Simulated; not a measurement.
# Ge4Zr2, PBE: a self-consistent calculation at fixed positions

Program: an electronic-structure code (development build), plane waves with its own PAW datasets. The cell is strained, with displaced atoms. It was generated, and needn't be a real material.

## Input

Lengths are in Å, energies in eV and positions fractional. Keys for the starting density, mixing and convergence are left out.

```yaml
crystal:
  lattice:
    - [3.73904, -0.006693, 0.02977]
    - [1.882745, -7.555058, 0.087609]
    - [-0.029545, 0.036526, -3.776723]
  atoms:
    - { symbol: Ge, position: [0.744145, 0.472931, 0.824093] }
    - { symbol: Ge, position: [0.270687, 0.491373, 0.178969] }
    - { symbol: Zr, position: [0.127882, 0.808222, 0.695377] }
    - { symbol: Zr, position: [0.956906, 0.200857, 0.24466] }
    - { symbol: Ge, position: [0.466687, 0.107704, 0.827485] }
    - { symbol: Ge, position: [0.622251, 0.880218, 0.258516] }
kpoints:
  mp_grid: { grid: [5, 3, 5], shift: [0.0, 0.0, 0.0] }
magnetization:
  spin_polarized: false
scf:
  occupations: { method: fermi_dirac }
  lower_state_search: "off"
hamiltonian:
  pseudopotentials: { kind: paw }
  xc: pbe
basis:
  ecutwfc: 420
```

## Result

- Free energy: -25548.9842 eV per cell, -4258.1640 eV per atom (its zero depends on the PAW datasets)
- Energy extrapolated to zero smearing: -25548.9585 eV per cell
- Valence electrons: 80
- k-points at the start of the run: 38
- Spin: not polarised

Electrons near each atom are the smooth valence density's integral over a sphere (radii in Å: Ge 1.40, Zr 1.40). The spheres may overlap, only waves up to 11 Å⁻¹ are summed, and the values aren't ionic charges.

| Atom | Electrons |
|---|---|
| Ge 1 | 13.29 |
| Ge 2 | 13.29 |
| Zr 3 | 10.16 |
| Zr 4 | 10.29 |
| Ge 5 | 13.40 |
| Ge 6 | 13.34 |

Long-wave Fourier components of the smooth valence density, as its integral over the cell times exp(-iG·r), in electrons:

| h k l | d, Å | Re | Im |
|---|---|---|---|
| 0 1 0 | 7.551 | 0.78 | -2.37 |
| 0 0 1 | 3.776 | 11.8 | -1.81 |
| 0 2 0 | 3.775 | 12.4 | 5.71 |
| 1 1 0 | 3.632 | -6.62 | 1.92 |
| 1 0 0 | 3.626 | -7.91 | 2.03 |
| 0 1 -1 | 3.403 | -7.89 | -6.90 |
| 0 1 1 | 3.351 | -4.79 | -6.77 |
| 1 2 0 | 3.006 | -18.9 | 2.97 |
| 1 -1 0 | 2.997 | -8.34 | 2.66 |
| 0 2 -1 | 2.696 | 0.90 | -5.44 |
| 0 2 1 | 2.644 | 18.5 | -2.89 |
| 1 1 -1 | 2.644 | -10.0 | -3.52 |
| 1 0 -1 | 2.630 | -1.94 | 2.33 |
| 1 0 1 | 2.602 | -8.81 | -1.90 |

This state isn't known to be the ground state.
